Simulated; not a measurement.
# C2Sr2Ag2Te, PBE: a self-consistent calculation at fixed positions

Program: an electronic-structure code (development build), plane waves with its own PAW datasets. The cell is a crystal's, with a point defect. It was generated, and needn't be a real material.

## Input

Lengths are in Å, energies in eV and positions fractional. Keys for the starting density, mixing and convergence are left out.

```yaml
crystal:
  lattice:
    - [4.565313, -0.037091, -0.129137]
    - [-2.314778, 3.928312, 0.081975]
    - [-0.241052, 0.037519, 8.504753]
  atoms:
    - { symbol: C, position: [0.34209, 0.679781, 0.246478] }
    - { symbol: C, position: [0.660866, 0.33225, 0.747579] }
    - { symbol: Sr, position: [0.992205, 0.004899, 0.993515] }
    - { symbol: Sr, position: [0.004796, 0.004748, 0.495204] }
    - { symbol: Ag, position: [0.324622, 0.663777, 0.748519] }
    - { symbol: Ag, position: [0.660313, 0.334064, 0.254593] }
    - { symbol: Te, position: [0.637968, 0.338722, 0.958787] }
kpoints:
  mp_grid: { grid: [5, 5, 2], shift: [0.5, 0.0, 0.5] }
magnetization:
  spin_polarized: false
scf:
  occupations: { method: fermi_dirac }
  lower_state_search: "off"
hamiltonian:
  pseudopotentials: { kind: paw }
  xc: pbe
basis:
  ecutwfc: 420
```

## Result

- Free energy: -29740.8623 eV per cell, -4248.6946 eV per atom (its zero depends on the PAW datasets)
- Energy extrapolated to zero smearing: -29740.7613 eV per cell
- Valence electrons: 82
- k-points at the start of the run: 25
- Spin: not polarised

Electrons near each atom are the smooth valence density's integral over a sphere (radii in Å: C 1.06, Sr 1.40, Ag 1.40, Te 1.40). The spheres may overlap, only waves up to 11 Å⁻¹ are summed, and the values aren't ionic charges.

| Atom | Electrons |
|---|---|
| C 1 | 3.14 |
| C 2 | 3.71 |
| Sr 3 | 8.49 |
| Sr 4 | 7.96 |
| Ag 5 | 18.01 |
| Ag 6 | 18.11 |
| Te 7 | 15.03 |

Long-wave Fourier components of the smooth valence density, as its integral over the cell times exp(-iG·r), in electrons:

| h k l | d, Å | Re | Im |
|---|---|---|---|
| 0 0 1 | 8.494 | 13.7 | 3.82 |
| 0 0 2 | 4.247 | -13.5 | 7.04 |
| 1 -1 0 | 3.966 | -9.11 | -11.2 |
| 1 0 0 | 3.912 | -13.2 | 8.13 |
| 0 1 0 | 3.909 | -11.8 | -10.0 |
| 1 -1 -1 | 3.670 | 14.3 | -7.60 |
| 1 0 -1 | 3.614 | -24.2 | 8.64 |
| 0 1 1 | 3.562 | -22.1 | -10.2 |
| 0 1 -1 | 3.540 | 11.8 | -6.68 |
| 1 -1 1 | 3.523 | -19.7 | -10.7 |
| 1 0 1 | 3.494 | 11.2 | 7.38 |
| 1 -1 -2 | 2.979 | 16.2 | -5.97 |
| 1 0 -2 | 2.943 | 22.8 | 9.18 |
| 0 1 2 | 2.888 | 23.8 | -8.77 |

This state isn't known to be the ground state.
